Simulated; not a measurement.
# Ca2Ni2Ge2Au2, HSE06: a self-consistent calculation at fixed positions

Program: an electronic-structure code (development build), plane waves with its own PAW datasets. The cell is a known structure type with other elements put in, at an estimated volume. It was generated, and needn't be a real material.

## Input

Lengths are in Å, energies in eV and positions fractional. Keys for the starting density, mixing and convergence are left out.

```yaml
crystal:
  lattice:
    - [4.232248, 0.0, 0.0]
    - [0.0, 4.232248, 0.0]
    - [0.0, 0.0, 8.211228]
  atoms:
    - { symbol: Ca, position: [0.25, 0.25, 0.15473] }
    - { symbol: Ca, position: [0.75, 0.75, 0.84527] }
    - { symbol: Ni, position: [0.75, 0.25, 0.5] }
    - { symbol: Ni, position: [0.25, 0.75, 0.5] }
    - { symbol: Ge, position: [0.25, 0.25, 0.65441] }
    - { symbol: Ge, position: [0.75, 0.75, 0.34559] }
    - { symbol: Au, position: [0.75, 0.25, 0.0] }
    - { symbol: Au, position: [0.25, 0.75, 0.0] }
kpoints:
  mp_grid: { grid: [3, 3, 1], shift: [0, 0, 0] }
magnetization:
  spin_polarized: false
scf:
  occupations: { method: fermi_dirac }
hamiltonian:
  pseudopotentials: { kind: paw }
  xc: hse06
basis:
  ecutwfc: 420
```

## Result

The hybrid ran on the mesh above. Its free energy and density were then corrected to a 4×4×3 mesh, by adding the change that a PBE run showed between the two meshes.

- Free energy: -50204.5414 eV per cell, -6275.5677 eV per atom (its zero depends on the PAW datasets)
- Valence electrons: 122
- k-points at the start of the run: 3
- Spin: not polarised

Electrons near each atom are the smooth valence density's integral over a sphere (radii in Å: Ca 1.40, Ni 1.38, Ge 1.40, Au 1.40). The spheres may overlap, only waves up to 11 Å⁻¹ are summed, and the values aren't ionic charges.

| Atom | Electrons |
|---|---|
| Ca 1 | 9.08 |
| Ca 2 | 9.08 |
| Ni 3 | 17.64 |
| Ni 4 | 17.64 |
| Ge 5 | 12.91 |
| Ge 6 | 12.91 |
| Au 7 | 18.28 |
| Au 8 | 18.28 |

Long-wave Fourier components of the smooth valence density, as its integral over the cell times exp(-iG·r), in electrons:

| h k l | d, Å | Re | Im |
|---|---|---|---|
| 0 0 1 | 8.211 | -3.83 | 0.00 |
| 0 0 2 | 4.106 | 46.7 | 0.00 |
| 0 1 1 | 3.762 | 6.85 | 0.00 |
| 0 1 -1 | 3.762 | -6.85 | 0.00 |
| 1 0 1 | 3.762 | 6.85 | 0.00 |
| 1 0 -1 | 3.762 | -6.85 | 0.00 |
| 1 1 0 | 2.993 | 20.4 | 0.00 |
| 1 -1 0 | 2.993 | -20.4 | 0.00 |
| 0 1 2 | 2.947 | -28.1 | 0.00 |
| 0 1 -2 | 2.947 | 28.1 | 0.00 |
| 1 0 2 | 2.947 | -28.1 | 0.00 |
| 1 0 -2 | 2.947 | 28.1 | 0.00 |
| 1 1 1 | 2.812 | 0.12 | 0.00 |
| 1 1 -1 | 2.812 | 0.12 | 0.00 |

This state isn't known to be the ground state.
